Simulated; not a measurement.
# BaTiO3, PBE: a self-consistent calculation at fixed positions

Program: an electronic-structure code (development build), plane waves with its own PAW datasets. The cell matches entry 9014273 of the Crystallography Open Database, at 0.993 times its volume per atom.

## Input

Lengths are in Å, energies in eV and positions fractional. Keys for the starting density, mixing and convergence are left out.

```yaml
crystal:
  lattice:
    - [3.97671864, 0.0, 0.0]
    - [0.0, 3.97671864, 0.0]
    - [0.0, 0.0, 4.0166255]
  atoms:
    - { symbol: Ba, position: [0.0, 0.0, 0.0] }
    - { symbol: Ti, position: [0.5, 0.5, 0.265] }
    - { symbol: O, position: [0.5, 0.5, 0.977] }
    - { symbol: O, position: [0.5, 0.0, 0.236] }
    - { symbol: O, position: [0.0, 0.5, 0.236] }
kpoints:
  mp_grid: { grid: [5, 5, 5], shift: [0.5, 0.5, 0.0] }
magnetization:
  spin_polarized: false
scf:
  occupations: { method: gaussian, width: 0.1786 }
  lower_state_search: "off"
hamiltonian:
  pseudopotentials: { kind: paw }
  xc: pbe
basis:
  ecutwfc: 420
```

## Result

- Free energy: -10141.4827 eV per cell, -2028.2965 eV per atom (its zero depends on the PAW datasets)
- Energy extrapolated to zero smearing: -10141.4827 eV per cell
- Valence electrons: 40
- k-points at the start of the run: 18
- Spin: not polarised

Electrons near each atom are the smooth valence density's integral over a sphere (radii in Å: Ba 1.40, Ti 1.40, O 0.95). The spheres may overlap, only waves up to 11 Å⁻¹ are summed, and the values aren't ionic charges.

| Atom | Electrons |
|---|---|
| Ba 1 | 8.00 |
| Ti 2 | 15.54 |
| O 3 | 7.37 |
| O 4 | 5.89 |
| O 5 | 5.89 |

Long-wave Fourier components of the smooth valence density, as its integral over the cell times exp(-iG·r), in electrons:

| h k l | d, Å | Re | Im |
|---|---|---|---|
| 0 0 1 | 4.017 | 10.5 | -18.5 |
| 0 1 0 | 3.977 | -8.51 | 0.00 |
| 1 0 0 | 3.977 | -8.51 | 0.00 |
| 0 1 1 | 2.826 | -0.37 | 6.52 |
| 0 1 -1 | 2.826 | -0.37 | -6.52 |
| 1 0 1 | 2.826 | -0.37 | 6.52 |
| 1 0 -1 | 2.826 | -0.37 | -6.52 |
| 1 1 0 | 2.812 | 5.67 | 0.00 |
| 1 -1 0 | 2.812 | 5.67 | 0.00 |
| 1 1 1 | 2.304 | 4.15 | 2.00 |
| 1 1 -1 | 2.304 | 4.15 | -2.00 |
| 1 -1 1 | 2.304 | 4.15 | 2.00 |
| 1 -1 -1 | 2.304 | 4.15 | -2.00 |
| 0 0 2 | 2.008 | -6.88 | 0.92 |

This state isn't known to be the ground state.
